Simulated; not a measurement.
# SnCs2I6, r2SCAN: a self-consistent calculation at fixed positions

Program: an electronic-structure code (development build), plane waves with its own PAW datasets. The cell is a known structure type with other elements put in, at an estimated volume. It was generated, and needn't be a real material.

## Input

Lengths are in Å, energies in eV and positions fractional. Keys for the starting density, mixing and convergence are left out.

```yaml
crystal:
  lattice:
    - [0.0, 5.839323, 5.839323]
    - [5.839323, 0.0, 5.839323]
    - [5.839323, 5.839323, 0.0]
  atoms:
    - { symbol: Sn, position: [0.0, 0.0, 0.0] }
    - { symbol: Cs, position: [0.25, 0.25, 0.25] }
    - { symbol: Cs, position: [0.75, 0.75, 0.75] }
    - { symbol: I, position: [0.755, 0.245, 0.245] }
    - { symbol: I, position: [0.245, 0.755, 0.245] }
    - { symbol: I, position: [0.245, 0.755, 0.755] }
    - { symbol: I, position: [0.755, 0.245, 0.755] }
    - { symbol: I, position: [0.245, 0.245, 0.755] }
    - { symbol: I, position: [0.755, 0.755, 0.245] }
kpoints:
  mp_grid: { grid: [3, 3, 3], shift: [0.0, 0.0, 0.0] }
magnetization:
  spin_polarized: false
scf:
  occupations: { method: gaussian, width: 0.2877 }
  lower_state_search: "off"
hamiltonian:
  pseudopotentials: { kind: paw }
  xc: r2scan
basis:
  ecutwfc: 500
```

## Result

- Free energy: -62588.2822 eV per cell, -6954.2536 eV per atom (its zero depends on the PAW datasets)
- Energy extrapolated to zero smearing: -62588.2729 eV per cell
- Valence electrons: 134
- k-points at the start of the run: 4
- Spin: not polarised

Electrons near each atom are the smooth valence density's integral over a sphere (radii in Å: Sn 1.40, Cs 1.40, I 1.40). The spheres may overlap, only waves up to 11 Å⁻¹ are summed, and the values aren't ionic charges.

| Atom | Electrons |
|---|---|
| Sn 1 | 12.07 |
| Cs 2 | 6.66 |
| Cs 3 | 6.66 |
| I 4 | 15.11 |
| I 5 | 15.11 |
| I 6 | 15.11 |
| I 7 | 15.11 |
| I 8 | 15.11 |
| I 9 | 15.11 |

Long-wave Fourier components of the smooth valence density, as its integral over the cell times exp(-iG·r), in electrons:

| h k l | d, Å | Re | Im |
|---|---|---|---|
| 1 1 1 | 6.743 | 15.0 | 0.00 |
| 0 0 1 | 6.743 | 15.0 | 0.00 |
| 0 1 0 | 6.743 | 15.0 | 0.00 |
| 1 0 0 | 6.743 | 15.0 | 0.00 |
| 0 1 1 | 5.839 | 28.0 | 0.00 |
| 1 0 1 | 5.839 | 28.0 | 0.00 |
| 1 1 0 | 5.839 | 28.0 | 0.00 |
| 0 1 -1 | 4.129 | -5.76 | 0.00 |
| 1 0 -1 | 4.129 | -5.76 | 0.00 |
| 1 1 2 | 4.129 | -5.76 | 0.00 |
| 1 2 1 | 4.129 | -5.76 | 0.00 |
| 1 -1 0 | 4.129 | -5.76 | 0.00 |
| 2 1 1 | 4.129 | -5.76 | 0.00 |
| 0 2 1 | 3.521 | 8.38 | 0.00 |

This state isn't known to be the ground state.
